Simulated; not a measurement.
# Zn2Al4O8, r2SCAN: a self-consistent calculation at fixed positions

Program: an electronic-structure code (development build), plane waves with its own PAW datasets. The cell is strained, with displaced atoms. It was generated, and needn't be a real material.

## Input

Lengths are in Å, energies in eV and positions fractional. Keys for the starting density, mixing and convergence are left out.

```yaml
crystal:
  lattice:
    - [0.00922, 3.987785, 3.966854]
    - [3.954256, 0.001691, 3.974384]
    - [3.954279, 3.995338, 0.001667]
  atoms:
    - { symbol: Zn, position: [0.13217, 0.134636, 0.109946] }
    - { symbol: Zn, position: [0.887818, 0.879652, 0.875449] }
    - { symbol: Al, position: [0.500514, 0.512938, 0.471884] }
    - { symbol: Al, position: [0.994771, 0.508384, 0.501508] }
    - { symbol: Al, position: [0.509668, 0.483275, 0.988946] }
    - { symbol: Al, position: [0.508125, 0.022705, 0.465036] }
    - { symbol: O, position: [0.279237, 0.264767, 0.235871] }
    - { symbol: O, position: [0.290277, 0.698649, 0.756979] }
    - { symbol: O, position: [0.266705, 0.27672, 0.686378] }
    - { symbol: O, position: [0.737636, 0.291234, 0.722657] }
    - { symbol: O, position: [0.698624, 0.271914, 0.264007] }
    - { symbol: O, position: [0.745867, 0.706787, 0.747597] }
    - { symbol: O, position: [0.268599, 0.729197, 0.239035] }
    - { symbol: O, position: [0.74143, 0.726385, 0.293076] }
kpoints:
  mp_grid: { grid: [4, 4, 4], shift: [0.0, 0.5, 0.5] }
magnetization:
  spin_polarized: false
scf:
  occupations: { method: methfessel_paxton, width: 0.0105 }
  lower_state_search: "off"
hamiltonian:
  pseudopotentials: { kind: paw }
  xc: r2scan
basis:
  ecutwfc: 500
```

## Result

- Free energy: -13379.8314 eV per cell, -955.7022 eV per atom (its zero depends on the PAW datasets)
- Energy extrapolated to zero smearing: -13379.8314 eV per cell
- Valence electrons: 84
- k-points at the start of the run: 32
- Spin: not polarised

Electrons near each atom are the smooth valence density's integral over a sphere (radii in Å: Zn 1.40, Al 1.40, O 0.95). The spheres may overlap, only waves up to 11 Å⁻¹ are summed, and the values aren't ionic charges.

| Atom | Electrons |
|---|---|
| Zn 1 | 12.20 |
| Zn 2 | 12.13 |
| Al 3 | 4.55 |
| Al 4 | 4.33 |
| Al 5 | 4.82 |
| Al 6 | 4.05 |
| O 7 | 5.98 |
| O 8 | 5.93 |
| O 9 | 5.97 |
| O 10 | 5.96 |
| O 11 | 6.02 |
| O 12 | 5.94 |
| O 13 | 5.93 |
| O 14 | 5.98 |

Long-wave Fourier components of the smooth valence density, as the integral over the cell of the density times exp(-iG·r), in electrons:

| h k l | d, Å | Re | Im |
|---|---|---|---|
| 1 1 1 | 4.589 | -6.02 | 1.07 |
| 0 1 0 | 4.586 | 2.87 | -0.99 |
| 0 0 1 | 4.586 | 8.17 | 0.10 |
| 1 0 0 | 4.575 | 5.48 | -0.70 |
| 1 0 1 | 3.991 | 0.65 | -0.36 |
| 1 1 0 | 3.970 | 0.64 | 0.90 |
| 0 1 1 | 3.950 | 0.87 | -0.81 |
| 0 1 -1 | 2.817 | 17.2 | 2.42 |
| 2 1 1 | 2.812 | -17.1 | 2.53 |
| 1 1 2 | 2.811 | -17.2 | 0.78 |
| 1 -1 0 | 2.804 | 17.6 | -1.96 |
| 1 2 1 | 2.803 | -17.1 | 1.12 |
| 1 0 -1 | 2.797 | 17.1 | -4.41 |
| 1 0 2 | 2.405 | -10.1 | -0.73 |

This state isn't known to be the ground state.
